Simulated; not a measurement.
# SmTe, a composed functional +U: a self-consistent calculation at fixed positions

Program: an electronic-structure code (development build), plane waves with its own PAW datasets. The cell is a known structure type with other elements put in, at an estimated volume. It was generated, and needn't be a real material.

## Input

Lengths are in Å, energies in eV and positions fractional. Keys for the starting density, mixing and convergence are left out.

```yaml
crystal:
  lattice:
    - [0.0, 3.200125, 3.200125]
    - [3.200125, 0.0, 3.200125]
    - [3.200125, 3.200125, 0.0]
  atoms:
    - { symbol: Sm, position: [0.0, 0.0, 0.0] }
    - { symbol: Te, position: [0.5, 0.5, 0.5] }
kpoints:
  mp_grid: { grid: [5, 5, 5], shift: [0.0, 0.0, 0.0] }
magnetization:
  spin_polarized: false
scf:
  occupations: { method: gaussian, width: 0.1053 }
hamiltonian:
  pseudopotentials: { kind: paw }
  xc:
    exchange: { pbe: { weight: 1.0, kappa: 0.74, mu: 0.1375 } }
    correlation: { pbe: { weight: 1.0, beta: 0.0896 } }
  hubbard:
    projectors: all-electron-ortho-atomic
    sites: [{ species: Sm, l: f, u_eff: 4.87 }]
basis:
  ecutwfc: 420
```

## Result

- Free energy: -15031.6761 eV per cell, -7515.8380 eV per atom (its zero depends on the PAW datasets)
- Energy extrapolated to zero smearing: -15031.6734 eV per cell
- Valence electrons: 32
- k-points at the start of the run: 63 (the crystal's symmetry wasn't imposed)
- Spin: not polarised

Electrons near each atom are the smooth valence density's integral over a sphere (radii in Å: Sm 1.40, Te 1.40). The spheres may overlap, only waves up to 11 Å⁻¹ are summed, and the values aren't ionic charges.

| Atom | Electrons |
|---|---|
| Sm 1 | 13.74 |
| Te 2 | 14.23 |

Eigenvalues of the Hubbard occupation matrices (for one spin):

- Sm 1 4f: 0.00 0.00 0.00 0.00 0.95 0.98 0.99

Long-wave Fourier components of the smooth valence density, as its integral over the cell times exp(-iG·r), in electrons:

| h k l | d, Å | Re | Im |
|---|---|---|---|
| 0 0 1 | 3.695 | -0.68 | 0.00 |
| 0 1 0 | 3.695 | -0.68 | 0.00 |
| 1 0 0 | 3.695 | -0.67 | 0.00 |
| 1 1 1 | 3.695 | -0.68 | 0.00 |
| 0 1 1 | 3.200 | 19.2 | 0.00 |
| 1 0 1 | 3.200 | 19.2 | 0.00 |
| 1 1 0 | 3.200 | 19.2 | 0.00 |
| 0 1 -1 | 2.263 | 13.3 | 0.00 |
| 1 0 -1 | 2.263 | 13.3 | 0.00 |
| 1 1 2 | 2.263 | 13.3 | 0.00 |
| 1 2 1 | 2.263 | 13.3 | 0.00 |
| 1 -1 0 | 2.263 | 13.3 | 0.00 |
| 2 1 1 | 2.263 | 13.3 | 0.00 |
| 0 1 2 | 1.930 | -0.71 | 0.00 |

This state isn't known to be the ground state.
